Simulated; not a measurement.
# Tb2O8Br2Na4, r2SCAN +U: a self-consistent calculation at fixed positions

Program: an electronic-structure code (development build), plane waves with its own PAW datasets. The cell is a slab in vacuum. It was generated, and needn't be a real material.

## Input

Lengths are in Å, energies in eV and positions fractional. Keys for the starting density, mixing and convergence are left out.

```yaml
crystal:
  lattice:
    - [8.772299, 0.0, 0.0]
    - [0.056316, -3.7039, 0.0]
    - [0.0, 0.0, 22.75028848]
  atoms:
    - { symbol: Tb, position: [0.00616, 0.011297, 0.38204998] }
    - { symbol: Tb, position: [0.980537, 0.010876, 0.53935115] }
    - { symbol: O, position: [0.849326, 0.024299, 0.4589166] }
    - { symbol: O, position: [0.842164, 0.027173, 0.61822692] }
    - { symbol: O, position: [0.843237, 0.528104, 0.37362164] }
    - { symbol: O, position: [0.843703, 0.521245, 0.53810266] }
    - { symbol: O, position: [0.144355, 0.985523, 0.45610688] }
    - { symbol: O, position: [0.145498, 0.071514, 0.6220799] }
    - { symbol: O, position: [0.149889, 0.479748, 0.37778409] }
    - { symbol: O, position: [0.156375, 0.514066, 0.53669943] }
    - { symbol: Br, position: [0.501221, 0.956872, 0.37624974] }
    - { symbol: Br, position: [0.496205, 0.998313, 0.5432587] }
    - { symbol: Na, position: [0.722068, 0.50642, 0.45952578] }
    - { symbol: Na, position: [0.732128, 0.52395, 0.61874] }
    - { symbol: Na, position: [0.258183, 0.534575, 0.45517112] }
    - { symbol: Na, position: [0.269133, 0.516718, 0.62637836] }
kpoints:
  mp_grid: { grid: [2, 5, 1], shift: [0.0, 0.0, 0.0] }
magnetization:
  spin_polarized: false
scf:
  occupations: { method: gaussian, width: 0.0806 }
hamiltonian:
  pseudopotentials: { kind: paw }
  xc: r2scan
  hubbard:
    projectors: all-electron-ortho-atomic
    sites: [{ species: Tb, l: f, u: 8.1, j: 0.43 }]
efield:
  axis: 3
  dipole_correction: true
basis:
  ecutwfc: 500
```

## Result

- Free energy: -35985.9745 eV per cell, -2249.1234 eV per atom (its zero depends on the PAW datasets)
- Energy extrapolated to zero smearing: -35985.9313 eV per cell
- Valence electrons: 136
- k-points at the start of the run: 6
- Spin: not polarised

Electrons near each atom are the smooth valence density's integral over a sphere (radii in Å: Tb 1.40, O 0.95, Br 1.40, Na 1.40). The spheres may overlap, only waves up to 11 Å⁻¹ are summed, and the values aren't ionic charges.

| Atom | Electrons |
|---|---|
| Tb 1 | 17.00 |
| Tb 2 | 17.04 |
| O 3 | 5.58 |
| O 4 | 5.48 |
| O 5 | 5.44 |
| O 6 | 5.58 |
| O 7 | 5.59 |
| O 8 | 5.40 |
| O 9 | 5.55 |
| O 10 | 5.44 |
| Br 11 | 5.83 |
| Br 12 | 5.96 |
| Na 13 | 8.69 |
| Na 14 | 8.67 |
| Na 15 | 9.01 |
| Na 16 | 8.54 |

Eigenvalues of the Hubbard occupation matrices (for one spin):

- Tb 1 4f: 0.01 0.01 0.02 0.99 0.99 0.99 1.00
- Tb 2 4f: 0.01 0.01 0.02 0.99 0.99 1.00 1.00

Long-wave Fourier components of the smooth valence density, as its integral over the cell times exp(-iG·r), in electrons:

| h k l | d, Å | Re | Im |
|---|---|---|---|
| 0 0 1 | 22.750 | -114 | -4.01 |
| 0 0 2 | 11.375 | 60.5 | 4.79 |
| 1 0 0 | 8.771 | 45.4 | 1.84 |
| 1 0 1 | 8.184 | -39.4 | -7.86 |
| 1 0 -1 | 8.184 | -37.6 | 3.61 |
| 0 0 3 | 7.583 | -4.07 | -1.77 |
| 1 0 2 | 6.946 | 23.6 | 9.93 |
| 1 0 -2 | 6.946 | 19.2 | -4.58 |
| 1 0 3 | 5.737 | -6.44 | -5.52 |
| 1 0 -3 | 5.737 | 1.03 | -0.13 |
| 0 0 4 | 5.688 | -28.5 | -2.68 |
| 1 0 4 | 4.772 | -4.33 | -4.23 |
| 1 0 -4 | 4.772 | -13.4 | 8.52 |
| 0 0 5 | 4.550 | 28.0 | 5.56 |

This state isn't known to be the ground state.
